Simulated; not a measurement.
# CsHg3Pb, a composed functional: a self-consistent calculation at fixed positions

Program: an electronic-structure code (development build), plane waves with its own PAW datasets. The cell is a known structure type with other elements put in, then strained and with its atoms displaced. It was generated, and needn't be a real material.

## Input

Lengths are in Å, energies in eV and positions fractional. Keys for the starting density, mixing and convergence are left out.

```yaml
crystal:
  lattice:
    - [5.458074, -0.026096, 0.007953]
    - [-0.026096, 5.467251, 0.000832]
    - [0.007953, 0.000832, 5.439303]
  atoms:
    - { symbol: Cs, position: [0.482331, 0.49355, 0.479308] }
    - { symbol: Hg, position: [0.53798, 0.051495, 0.020288] }
    - { symbol: Hg, position: [0.974277, 0.523897, 0.957539] }
    - { symbol: Hg, position: [0.93483, 0.989669, 0.508966] }
    - { symbol: Pb, position: [0.011172, 0.995305, 0.014883] }
kpoints:
  mp_grid: { grid: [2, 2, 2], shift: [0, 0, 0] }
magnetization:
  spin_polarized: false
scf:
  occupations: { method: gaussian, width: 0.0317 }
hamiltonian:
  pseudopotentials: { kind: paw }
  xc:
    exchange: pbe
    correlation: pbe
    exx: { coeff: 0.206, omega: 0.121 }
basis:
  ecutwfc: 420
```

## Result

The hybrid ran on the mesh above. Its free energy and density were then corrected to a 4×4×4 mesh, by adding the change that a PBE run showed between the two meshes.

- Free energy: -59031.5220 eV per cell, -11806.3044 eV per atom (its zero depends on the PAW datasets)
- Valence electrons: 83
- k-points at the start of the run: 8
- Spin: not polarised

Electrons near each atom are the smooth valence density's integral over a sphere (radii in Å: Cs 1.40, Hg 1.40, Pb 1.40). The spheres may overlap, only waves up to 11 Å⁻¹ are summed, and the values aren't ionic charges.

| Atom | Electrons |
|---|---|
| Cs 1 | 6.69 |
| Hg 2 | 18.69 |
| Hg 3 | 18.69 |
| Hg 4 | 18.64 |
| Pb 5 | 12.36 |

Long-wave Fourier components of the smooth valence density, as its integral over the cell times exp(-iG·r), in electrons:

| h k l | d, Å | Re | Im |
|---|---|---|---|
| 0 1 0 | 5.467 | 21.5 | -1.72 |
| 1 0 0 | 5.458 | 21.2 | 12.2 |
| 0 0 1 | 5.439 | 21.8 | 1.45 |
| 1 -1 0 | 3.881 | -1.16 | -1.42 |
| 1 0 1 | 3.858 | -0.77 | 5.88 |
| 0 1 1 | 3.857 | -2.51 | -8.24 |
| 0 1 -1 | 3.855 | -0.02 | 2.09 |
| 1 0 -1 | 3.847 | 0.52 | -6.51 |
| 1 1 0 | 3.844 | -0.43 | 14.8 |
| 1 -1 1 | 3.162 | -32.0 | -12.5 |
| 1 -1 -1 | 3.157 | -33.2 | -8.29 |
| 1 1 1 | 3.143 | -29.8 | -2.52 |
| 1 1 -1 | 3.136 | -30.9 | 2.46 |
| 0 2 0 | 2.733 | 40.6 | -8.23 |

This state isn't known to be the ground state.
